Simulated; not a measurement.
# Re7Bi, r2SCAN: a self-consistent calculation at fixed positions

Program: an electronic-structure code (development build), plane waves with its own PAW datasets. The cell is a crystal's, with a point defect. It was generated, and needn't be a real material.

## Input

Lengths are in Å, energies in eV and positions fractional. Keys for the starting density, mixing and convergence are left out.

```yaml
crystal:
  lattice:
    - [3.795593, 2.205279, -0.000319]
    - [-2.540972, 4.428877, 0.016218]
    - [2.526239, 0.006604, 4.102323]
  atoms:
    - { symbol: Re, position: [0.01353, 0.316027, 0.256271] }
    - { symbol: Re, position: [0.018223, 0.817993, 0.261341] }
    - { symbol: Re, position: [0.53629, 0.064361, 0.254628] }
    - { symbol: Bi, position: [0.547561, 0.538795, 0.253863] }
    - { symbol: Re, position: [0.473713, 0.434688, 0.744819] }
    - { symbol: Re, position: [0.451521, 0.940259, 0.749953] }
    - { symbol: Re, position: [0.95452, 0.185553, 0.774909] }
    - { symbol: Re, position: [0.945951, 0.674527, 0.754062] }
kpoints:
  mp_grid: { grid: [5, 4, 5], shift: [0.5, 0.5, 0.0] }
magnetization:
  spin_polarized: false
scf:
  occupations: { method: fermi_dirac }
  lower_state_search: "off"
hamiltonian:
  pseudopotentials: { kind: paw }
  xc: r2scan
basis:
  ecutwfc: 500
```

## Result

- Free energy: -88555.6137 eV per cell, -11069.4517 eV per atom (its zero depends on the PAW datasets)
- Energy extrapolated to zero smearing: -88555.5274 eV per cell
- Valence electrons: 120
- k-points at the start of the run: 50
- Spin: not polarised

Electrons near each atom are the smooth valence density's integral over a sphere (radii in Å: Re 1.40, Bi 1.40). The spheres may overlap, only waves up to 11 Å⁻¹ are summed, and the values aren't ionic charges.

| Atom | Electrons |
|---|---|
| Re 1 | 15.43 |
| Re 2 | 15.07 |
| Re 3 | 15.26 |
| Bi 4 | 14.64 |
| Re 5 | 15.30 |
| Re 6 | 15.11 |
| Re 7 | 15.29 |
| Re 8 | 15.16 |

Long-wave Fourier components of the smooth valence density, as its integral over the cell times exp(-iG·r), in electrons:

| h k l | d, Å | Re | Im |
|---|---|---|---|
| 0 1 0 | 4.885 | -0.61 | -2.73 |
| 0 0 1 | 4.106 | -0.15 | 0.42 |
| 1 0 0 | 3.872 | 0.78 | 4.80 |
| 1 0 1 | 3.871 | 3.21 | -1.08 |
| 0 1 -1 | 3.722 | 1.88 | -0.66 |
| 1 1 0 | 3.268 | 0.07 | -0.75 |
| 1 -1 1 | 3.251 | -0.62 | 1.78 |
| 1 1 1 | 2.855 | 2.22 | -1.78 |
| 1 -1 0 | 2.844 | -0.84 | -3.20 |
| 0 1 1 | 2.771 | -0.48 | -1.57 |
| 0 2 0 | 2.442 | 2.14 | 1.33 |
| 0 2 -1 | 2.433 | -3.58 | -1.09 |
| 1 1 -1 | 2.337 | -1.21 | -0.50 |
| 1 -1 2 | 2.330 | -0.55 | 2.47 |

This state isn't known to be the ground state.
